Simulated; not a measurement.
# CrO3Bi, r2SCAN +U: a self-consistent calculation at fixed positions

Program: an electronic-structure code (development build), plane waves with its own PAW datasets. The cell is a known structure type with other elements put in, at an estimated volume. It was generated, and needn't be a real material.

## Input

Lengths are in Å, energies in eV and positions fractional. Keys for the starting density, mixing and convergence are left out.

```yaml
crystal:
  lattice:
    - [3.98515492, 0.0, 0.0]
    - [0.0, 3.98515492, 0.0]
    - [0.0, 0.0, 3.98515492]
  atoms:
    - { symbol: Cr, position: [0.0, 0.0, 0.0], spin: 3.0 }
    - { symbol: O, position: [0.5, 0.0, 0.0] }
    - { symbol: O, position: [0.0, 0.5, 0.0] }
    - { symbol: O, position: [0.0, 0.0, 0.5] }
    - { symbol: Bi, position: [0.5, 0.5, 0.5] }
kpoints:
  mp_grid: { grid: [5, 5, 5], shift: [0.5, 0.5, 0.5] }
magnetization:
  spin_polarized: true
scf:
  occupations: { method: fermi_dirac, width: 0.0647 }
hamiltonian:
  pseudopotentials: { kind: paw }
  xc: r2scan
  hubbard:
    projectors: all-electron-ortho-atomic
    sites: [{ species: Cr, l: d, u_eff: 5.16 }]
basis:
  ecutwfc: 500
```

## Result

- Free energy: -17497.0744 eV per cell, -3499.4149 eV per atom (its zero depends on the PAW datasets)
- Energy extrapolated to zero smearing: -17497.0744 eV per cell
- Valence electrons: 47
- k-points at the start of the run: 10
- Spin: collinear
- Total spin moment of the cell: about 3.0 μB

Electrons near each atom are the smooth valence density's integral over a sphere (radii in Å: Cr 1.40, O 0.95, Bi 1.40). The spheres may overlap, only waves up to 11 Å⁻¹ are summed, and the values aren't ionic charges. The spin moments are the program's own, from other spheres that don't overlap.

| Atom | Electrons | Spin moment, μB |
|---|---|---|
| Cr 1 | 13.90 | 2.49 |
| O 2 | 5.69 | -0.01 |
| O 3 | 5.69 | -0.01 |
| O 4 | 5.69 | -0.01 |
| Bi 5 | 12.29 | 0.03 |

Eigenvalues of the Hubbard occupation matrices (spin up; spin down):

- Cr 1 3d: 0.28 0.28 0.98 0.98 0.98; 0.07 0.07 0.07 0.21 0.21

Long-wave Fourier components of the smooth valence density, as the integral over the cell of the density times exp(-iG·r), in electrons:

| h k l | d, Å | Re | Im |
|---|---|---|---|
| 0 0 1 | 3.985 | 6.03 | 0.00 |
| 0 1 0 | 3.985 | 6.03 | 0.00 |
| 1 0 0 | 3.985 | 6.03 | 0.00 |
| 0 1 1 | 2.818 | 11.7 | 0.00 |
| 0 1 -1 | 2.818 | 11.7 | 0.00 |
| 1 0 1 | 2.818 | 11.7 | 0.00 |
| 1 0 -1 | 2.818 | 11.7 | 0.00 |
| 1 1 0 | 2.818 | 11.7 | 0.00 |
| 1 -1 0 | 2.818 | 11.7 | 0.00 |
| 1 1 1 | 2.301 | -8.90 | 0.00 |
| 1 1 -1 | 2.301 | -8.90 | 0.00 |
| 1 -1 1 | 2.301 | -8.90 | 0.00 |
| 1 -1 -1 | 2.301 | -8.90 | 0.00 |
| 0 0 2 | 1.993 | 20.0 | 0.00 |

This state isn't known to be the ground state.
